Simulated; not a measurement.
# Sr2MoFeO6, r2SCAN: a self-consistent calculation at fixed positions

Program: an electronic-structure code (development build), plane waves with its own PAW datasets. The cell is a slab in vacuum. It was generated, and needn't be a real material.

## Input

Lengths are in Å, energies in eV and positions fractional. Keys for the starting density, mixing and convergence are left out.

```yaml
crystal:
  lattice:
    - [5.593309, 0.0, 0.0]
    - [2.803654, -4.847922, 0.0]
    - [0.0, 0.0, 12.062468]
  atoms:
    - { symbol: Sr, position: [0.637708, 0.626631, 0.138849], spin: 0.0 }
    - { symbol: Sr, position: [0.963211, 0.939927, 0.343245], spin: 0.0 }
    - { symbol: Mo, position: [0.295727, 0.294935, 0.235302], spin: 2.0 }
    - { symbol: Fe, position: [0.973241, 0.952256, 0.040288], spin: -4.0 }
    - { symbol: O, position: [0.125894, 0.660918, 0.130071], spin: 0.0 }
    - { symbol: O, position: [0.459649, 0.941491, 0.330698], spin: 0.0 }
    - { symbol: O, position: [0.107028, 0.13772, 0.124946], spin: 0.0 }
    - { symbol: O, position: [0.938467, 0.472587, 0.333195], spin: 0.0 }
    - { symbol: O, position: [0.464195, 0.438738, 0.340857], spin: 0.0 }
    - { symbol: O, position: [0.567752, 0.166858, 0.128269], spin: 0.0 }
kpoints:
  mp_grid: { grid: [4, 4, 1], shift: [0.5, 0.0, 0.0] }
magnetization:
  spin_polarized: true
scf:
  occupations: { method: fermi_dirac }
hamiltonian:
  pseudopotentials: { kind: paw }
  xc: r2scan
basis:
  ecutwfc: 500
```

## Result

- Free energy: -19977.9071 eV per cell, -1997.7907 eV per atom (its zero depends on the PAW datasets)
- Energy extrapolated to zero smearing: -19977.8986 eV per cell
- Valence electrons: 86
- k-points at the start of the run: 8
- Spin: collinear
- Total spin moment of the cell: about -4.0 μB

Electrons near each atom are the smooth valence density's integral over a sphere (radii in Å: Sr 1.40, Mo 1.40, Fe 1.40, O 0.95). The spheres may overlap, only waves up to 11 Å⁻¹ are summed, and the values aren't ionic charges. The spin moments are the program's own, from other spheres that don't overlap.

| Atom | Electrons | Spin moment, μB |
|---|---|---|
| Sr 1 | 7.97 | 0.00 |
| Sr 2 | 7.92 | 0.00 |
| Mo 3 | 12.94 | 0.00 |
| Fe 4 | 15.83 | -3.05 |
| O 5 | 5.72 | -0.17 |
| O 6 | 5.54 | -0.02 |
| O 7 | 5.69 | -0.16 |
| O 8 | 5.55 | -0.03 |
| O 9 | 5.56 | -0.02 |
| O 10 | 5.72 | -0.04 |

Long-wave Fourier components of the smooth valence density, as the integral over the cell of the density times exp(-iG·r), in electrons:

| h k l | d, Å | Re | Im |
|---|---|---|---|
| 0 0 1 | 12.062 | 20.3 | -60.4 |
| 0 0 2 | 6.031 | -12.2 | -11.6 |
| 1 1 0 | 4.848 | 4.46 | 11.1 |
| 0 1 0 | 4.848 | 9.50 | -3.94 |
| 1 0 0 | 4.842 | 10.2 | -6.81 |
| 1 1 1 | 4.498 | 16.4 | 9.84 |
| 1 1 -1 | 4.498 | 3.92 | -0.02 |
| 0 1 1 | 4.498 | 4.38 | 2.38 |
| 0 1 -1 | 4.498 | 17.9 | 2.04 |
| 1 0 1 | 4.493 | 3.52 | 0.21 |
| 1 0 -1 | 4.493 | 19.3 | 0.32 |
| 0 0 3 | 4.021 | 11.5 | -15.1 |
| 1 1 2 | 3.779 | 20.0 | -2.45 |
| 1 1 -2 | 3.779 | 15.9 | 4.56 |

This state isn't known to be the ground state.
